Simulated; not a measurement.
# Zn2S4FeGe, r2SCAN: a self-consistent calculation at fixed positions

Program: an electronic-structure code (development build), plane waves with its own PAW datasets. The cell is a crystal's, with a point defect. It was generated, and needn't be a real material.

## Input

Lengths are in Å, energies in eV and positions fractional. Keys for the starting density, mixing and convergence are left out.

```yaml
crystal:
  lattice:
    - [5.440637, 0.133288, -0.037604]
    - [0.133288, 5.639951, -0.087633]
    - [-0.037604, -0.087633, 5.575865]
  atoms:
    - { symbol: Zn, position: [0.009735, 0.494253, 0.49893] }
    - { symbol: Zn, position: [0.501603, 0.005456, 0.48688] }
    - { symbol: S, position: [0.251801, 0.258726, 0.248337] }
    - { symbol: S, position: [0.243271, 0.7611, 0.725982] }
    - { symbol: S, position: [0.755453, 0.744907, 0.274653] }
    - { symbol: Fe, position: [0.749788, 0.262813, 0.752153] }
    - { symbol: Ge, position: [0.998658, 0.010523, 0.999481] }
    - { symbol: S, position: [0.483622, 0.490199, 0.991021] }
kpoints:
  mp_grid: { grid: [4, 3, 3], shift: [0.0, 0.5, 0.0] }
magnetization:
  spin_polarized: false
scf:
  occupations: { method: fermi_dirac, width: 0.0149 }
  lower_state_search: "off"
hamiltonian:
  pseudopotentials: { kind: paw }
  xc: r2scan
basis:
  ecutwfc: 500
```

## Result

- Free energy: -19060.5198 eV per cell, -2382.5650 eV per atom (its zero depends on the PAW datasets)
- Energy extrapolated to zero smearing: -19060.5190 eV per cell
- Valence electrons: 78
- k-points at the start of the run: 19
- Spin: not polarised

Electrons near each atom are the smooth valence density's integral over a sphere (radii in Å: Zn 1.40, S 1.32, Fe 1.40, Ge 1.40). The spheres may overlap, only waves up to 11 Å⁻¹ are summed, and the values aren't ionic charges.

| Atom | Electrons |
|---|---|
| Zn 1 | 11.46 |
| Zn 2 | 11.37 |
| S 3 | 5.38 |
| S 4 | 5.31 |
| S 5 | 5.30 |
| Fe 6 | 15.54 |
| Ge 7 | 12.80 |
| S 8 | 5.18 |

Long-wave Fourier components of the smooth valence density, as its integral over the cell times exp(-iG·r), in electrons:

| h k l | d, Å | Re | Im |
|---|---|---|---|
| 0 1 0 | 5.633 | 6.31 | -11.5 |
| 0 0 1 | 5.574 | -5.46 | 9.11 |
| 1 0 0 | 5.436 | 7.85 | 8.85 |
| 0 1 -1 | 4.024 | -2.14 | -0.33 |
| 1 1 0 | 4.008 | 4.65 | -0.23 |
| 1 0 -1 | 3.916 | 16.5 | -0.24 |
| 0 1 1 | 3.902 | 16.5 | -2.99 |
| 1 0 1 | 3.867 | -2.14 | 0.99 |
| 1 -1 0 | 3.821 | -13.8 | 0.15 |
| 1 1 -1 | 3.303 | 29.6 | -22.6 |
| 1 1 1 | 3.207 | 31.5 | 20.6 |
| 1 -1 1 | 3.170 | 30.9 | -18.8 |
| 1 -1 -1 | 3.134 | 28.3 | 19.5 |
| 0 2 0 | 2.817 | 9.82 | 1.24 |

This state isn't known to be the ground state.
